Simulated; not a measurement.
# N4P2Li2, r2SCAN: a self-consistent calculation at fixed positions

Program: an electronic-structure code (development build), plane waves with its own PAW datasets. The cell is strained, with displaced atoms. It was generated, and needn't be a real material.

## Input

Lengths are in Å, energies in eV and positions fractional. Keys for the starting density, mixing and convergence are left out.

```yaml
crystal:
  lattice:
    - [0.006491, 4.67144, -0.015387]
    - [4.656807, 0.006491, 0.051983]
    - [2.29121, 2.350935, -3.611026]
  atoms:
    - { symbol: "N", position: [0.307871, 0.283715, 0.753257] }
    - { symbol: "N", position: [0.649004, 0.117971, 0.241601] }
    - { symbol: "N", position: [0.848994, 0.927285, 0.768752] }
    - { symbol: "N", position: [0.0986, 0.637747, 0.188847] }
    - { symbol: P, position: [0.968192, 0.9925, 0.013648] }
    - { symbol: P, position: [0.798791, 0.258017, 0.500184] }
    - { symbol: Li, position: [0.517487, 0.483963, 0.008768] }
    - { symbol: Li, position: [0.270872, 0.704243, 0.509657] }
kpoints:
  mp_grid: { grid: [5, 5, 5], shift: [0.0, 0.0, 0.0] }
magnetization:
  spin_polarized: false
scf:
  occupations: { method: gaussian, width: 0.0827 }
  lower_state_search: "off"
hamiltonian:
  pseudopotentials: { kind: paw }
  xc: r2scan
basis:
  ecutwfc: 500
```

## Result

- Free energy: -3471.8213 eV per cell, -433.9777 eV per atom (its zero depends on the PAW datasets)
- Energy extrapolated to zero smearing: -3471.8213 eV per cell
- Valence electrons: 36
- k-points at the start of the run: 63
- Spin: not polarised

Electrons near each atom are the smooth valence density's integral over a sphere (radii in Å: N 1.02, P 1.39, Li 1.40). The spheres may overlap, only waves up to 11 Å⁻¹ are summed, and the values aren't ionic charges.

| Atom | Electrons |
|---|---|
| N 1 | 5.19 |
| N 2 | 5.05 |
| N 3 | 5.34 |
| N 4 | 5.16 |
| P 5 | 7.51 |
| P 6 | 6.05 |
| Li 7 | 3.58 |
| Li 8 | 3.59 |

Long-wave Fourier components of the smooth valence density, as the integral over the cell of the density times exp(-iG·r), in electrons:

| h k l | d, Å | Re | Im |
|---|---|---|---|
| 0 1 0 | 3.959 | 2.81 | -2.43 |
| 1 0 1 | 3.940 | 3.05 | 0.31 |
| 1 0 0 | 3.916 | 2.49 | 1.21 |
| 0 1 1 | 3.880 | 2.78 | 3.41 |
| 0 0 1 | 3.629 | 2.25 | 0.18 |
| 1 1 1 | 3.303 | 1.44 | 0.00 |
| 1 -1 0 | 3.293 | -0.10 | 2.26 |
| 1 -1 1 | 2.464 | 2.96 | 9.47 |
| 1 1 0 | 2.456 | 3.10 | 10.3 |
| 1 1 2 | 2.429 | 8.34 | -9.45 |
| 1 -1 -1 | 2.414 | 5.12 | -11.6 |
| 2 0 1 | 2.336 | -4.61 | -4.89 |
| 0 2 1 | 2.328 | -3.84 | -0.53 |
| 0 1 -1 | 2.167 | -2.16 | -1.98 |

This state isn't known to be the ground state.
